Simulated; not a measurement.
# La2GeSrO6, r2SCAN: a self-consistent calculation at fixed positions

Program: an electronic-structure code (development build), plane waves with its own PAW datasets. The cell is a known structure type with other elements put in, at an estimated volume. It was generated, and needn't be a real material.

## Input

Lengths are in Å, energies in eV and positions fractional. Keys for the starting density, mixing and convergence are left out.

```yaml
crystal:
  lattice:
    - [2.819716, 1.627962, 4.545479]
    - [-2.819716, 1.627962, 4.545479]
    - [0.0, -3.255924, 4.545479]
  atoms:
    - { symbol: La, position: [0.752, 0.752, 0.752] }
    - { symbol: Ge, position: [0.503, 0.503, 0.503] }
    - { symbol: Sr, position: [0.0, 0.0, 0.0] }
    - { symbol: O, position: [0.69, 0.255, 0.789] }
    - { symbol: O, position: [0.789, 0.69, 0.255] }
    - { symbol: O, position: [0.255, 0.789, 0.69] }
    - { symbol: O, position: [0.208, 0.324, 0.735] }
    - { symbol: O, position: [0.735, 0.208, 0.324] }
    - { symbol: O, position: [0.324, 0.735, 0.208] }
    - { symbol: La, position: [0.248, 0.248, 0.248] }
kpoints:
  mp_grid: { grid: [4, 4, 4], shift: [0.5, 0.5, 0.5] }
magnetization:
  spin_polarized: false
scf:
  occupations: { method: methfessel_paxton, width: 0.1292 }
  lower_state_search: "off"
hamiltonian:
  pseudopotentials: { kind: paw }
  xc: r2scan
basis:
  ecutwfc: 500
```

## Result

- Free energy: -23810.1265 eV per cell, -2381.0126 eV per atom (its zero depends on the PAW datasets)
- Energy extrapolated to zero smearing: -23810.1265 eV per cell
- Valence electrons: 82
- k-points at the start of the run: 12
- Spin: not polarised

Electrons near each atom are the smooth valence density's integral over a sphere (radii in Å: La 1.40, Ge 1.40, Sr 1.40, O 0.95). The spheres may overlap, only waves up to 11 Å⁻¹ are summed, and the values aren't ionic charges.

| Atom | Electrons |
|---|---|
| La 1 | 8.11 |
| Ge 2 | 14.46 |
| Sr 3 | 9.11 |
| O 4 | 5.80 |
| O 5 | 5.80 |
| O 6 | 5.80 |
| O 7 | 5.79 |
| O 8 | 5.79 |
| O 9 | 5.79 |
| La 10 | 8.07 |

Long-wave Fourier components of the smooth valence density, as its integral over the cell times exp(-iG·r), in electrons:

| h k l | d, Å | Re | Im |
|---|---|---|---|
| 0 1 0 | 4.598 | -6.62 | 0.42 |
| 1 0 0 | 4.598 | -6.62 | 0.42 |
| 0 0 1 | 4.598 | -6.62 | 0.42 |
| 1 1 1 | 4.545 | -8.27 | 0.60 |
| 0 1 1 | 3.970 | 14.9 | 0.23 |
| 1 0 1 | 3.970 | 14.9 | 0.23 |
| 1 1 0 | 3.970 | 14.9 | 0.23 |
| 1 -1 0 | 2.820 | 11.2 | 0.77 |
| 0 1 -1 | 2.820 | 11.2 | 0.77 |
| 1 0 -1 | 2.820 | 11.2 | -0.77 |
| 1 2 1 | 2.795 | 13.1 | -0.15 |
| 2 1 1 | 2.795 | 13.1 | -0.15 |
| 1 1 2 | 2.795 | 13.1 | -0.15 |
| 1 -1 1 | 2.404 | -3.79 | -0.49 |

This state isn't known to be the ground state.
